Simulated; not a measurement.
# Ce2Ni2, a composed functional: a self-consistent calculation at fixed positions

Program: an electronic-structure code (development build), plane waves with its own PAW datasets. The cell is a known structure type with other elements put in, at an estimated volume. It was generated, and needn't be a real material.

## Input

Lengths are in Å, energies in eV and positions fractional. Keys for the starting density, mixing and convergence are left out.

```yaml
crystal:
  lattice:
    - [3.81401593, 0.0, 0.0]
    - [1.90700846, -5.23190562, 0.0]
    - [0.0, 0.0, -4.26123947]
  atoms:
    - { symbol: Ce, position: [0.14, 0.72, 0.75] }
    - { symbol: Ce, position: [0.86, 0.28, 0.25] }
    - { symbol: Ni, position: [0.428, 0.144, 0.75] }
    - { symbol: Ni, position: [0.572, 0.856, 0.25] }
kpoints:
  mp_grid: { grid: [5, 4, 4], shift: [0.0, 0.5, 0.5] }
magnetization:
  spin_polarized: false
scf:
  occupations: { method: gaussian, width: 0.0177 }
  lower_state_search: "off"
hamiltonian:
  pseudopotentials: { kind: paw }
  xc: { exchange: { b88: 0.41, slater: 0.59 }, correlation: lyp }
basis:
  ecutwfc: 420
```

## Result

- Free energy: -24445.7167 eV per cell, -6111.4292 eV per atom (its zero depends on the PAW datasets)
- Energy extrapolated to zero smearing: -24445.7156 eV per cell
- Valence electrons: 60
- k-points at the start of the run: 20
- Spin: not polarised

Electrons near each atom are the smooth valence density's integral over a sphere (radii in Å: Ce 1.40, Ni 1.38). The spheres may overlap, only waves up to 11 Å⁻¹ are summed, and the values aren't ionic charges.

| Atom | Electrons |
|---|---|
| Ce 1 | 9.35 |
| Ce 2 | 9.35 |
| Ni 3 | 17.69 |
| Ni 4 | 17.69 |

Long-wave Fourier components of the smooth valence density, as its integral over the cell times exp(-iG·r), in electrons:

| h k l | d, Å | Re | Im |
|---|---|---|---|
| 0 1 0 | 5.232 | 17.0 | 0.00 |
| 1 0 0 | 3.583 | -18.9 | 0.00 |
| 1 1 0 | 3.583 | -18.9 | 0.00 |
| 0 1 1 | 3.304 | 12.0 | 0.00 |
| 0 1 -1 | 3.304 | -12.0 | 0.00 |
| 1 0 1 | 2.743 | 17.3 | 0.00 |
| 1 0 -1 | 2.743 | -17.3 | 0.00 |
| 1 1 1 | 2.743 | -17.3 | 0.00 |
| 1 1 -1 | 2.743 | 17.3 | 0.00 |
| 0 2 0 | 2.616 | -12.6 | 0.00 |
| 1 2 0 | 2.574 | -11.2 | 0.00 |
| 1 -1 0 | 2.574 | -11.2 | 0.00 |
| 0 2 1 | 2.229 | 23.7 | 0.00 |
| 0 2 -1 | 2.229 | -23.7 | 0.00 |

This state isn't known to be the ground state.
